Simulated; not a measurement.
# La2Si4B4, PBE: a self-consistent calculation at fixed positions

Program: an electronic-structure code (development build), plane waves with its own PAW datasets. The cell is a known structure type with other elements put in, at an estimated volume. It was generated, and needn't be a real material.

## Input

Lengths are in Å, energies in eV and positions fractional. Keys for the starting density, mixing and convergence are left out.

```yaml
crystal:
  lattice:
    - [5.945382, 0.0, 0.0]
    - [0.0, 5.945382, 0.0]
    - [0.0, 0.0, 4.356902]
  atoms:
    - { symbol: La, position: [0.0, 0.0, 0.0] }
    - { symbol: La, position: [0.5, 0.5, 0.0] }
    - { symbol: Si, position: [0.3613, 0.8613, 0.5] }
    - { symbol: Si, position: [0.1387, 0.3613, 0.5] }
    - { symbol: Si, position: [0.6387, 0.1387, 0.5] }
    - { symbol: Si, position: [0.8613, 0.6387, 0.5] }
    - { symbol: B, position: [0.1601, 0.6601, 0.5] }
    - { symbol: B, position: [0.3399, 0.1601, 0.5] }
    - { symbol: B, position: [0.8399, 0.3399, 0.5] }
    - { symbol: B, position: [0.6601, 0.8399, 0.5] }
kpoints:
  mp_grid: { grid: [3, 3, 4], shift: [0.5, 0.5, 0.0] }
magnetization:
  spin_polarized: false
scf:
  occupations: { method: methfessel_paxton, width: 0.2374 }
  lower_state_search: "off"
hamiltonian:
  pseudopotentials: { kind: paw }
  xc: pbe
basis:
  ecutwfc: 420
```

## Result

- Free energy: -15662.8974 eV per cell, -1566.2897 eV per atom (its zero depends on the PAW datasets)
- Energy extrapolated to zero smearing: -15662.8905 eV per cell
- Valence electrons: 50
- k-points at the start of the run: 9
- Spin: not polarised

Electrons near each atom are the smooth valence density's integral over a sphere (radii in Å: La 1.40, Si 1.40, B 1.15). The spheres may overlap, only waves up to 11 Å⁻¹ are summed, and the values aren't ionic charges.

| Atom | Electrons |
|---|---|
| La 1 | 8.21 |
| La 2 | 8.21 |
| Si 3 | 4.85 |
| Si 4 | 4.85 |
| Si 5 | 4.85 |
| Si 6 | 4.85 |
| B 7 | 3.73 |
| B 8 | 3.73 |
| B 9 | 3.73 |
| B 10 | 3.73 |

Long-wave Fourier components of the smooth valence density, as its integral over the cell times exp(-iG·r), in electrons:

| h k l | d, Å | Re | Im |
|---|---|---|---|
| 0 0 1 | 4.357 | -5.04 | 0.00 |
| 1 1 0 | 4.204 | 6.48 | 0.00 |
| 1 -1 0 | 4.204 | 6.48 | 0.00 |
| 1 1 1 | 3.025 | 11.9 | 0.00 |
| 1 1 -1 | 3.025 | 11.9 | 0.00 |
| 1 -1 1 | 3.025 | 11.9 | 0.00 |
| 1 -1 -1 | 3.025 | 11.9 | 0.00 |
| 0 2 0 | 2.973 | 4.24 | 0.00 |
| 2 0 0 | 2.973 | 4.24 | 0.00 |
| 1 2 0 | 2.659 | -1.78 | 0.00 |
| 1 -2 0 | 2.659 | 1.78 | 0.00 |
| 2 1 0 | 2.659 | 1.78 | 0.00 |
| 2 -1 0 | 2.659 | -1.78 | 0.00 |
| 0 2 1 | 2.456 | 7.66 | 0.00 |

This state isn't known to be the ground state.
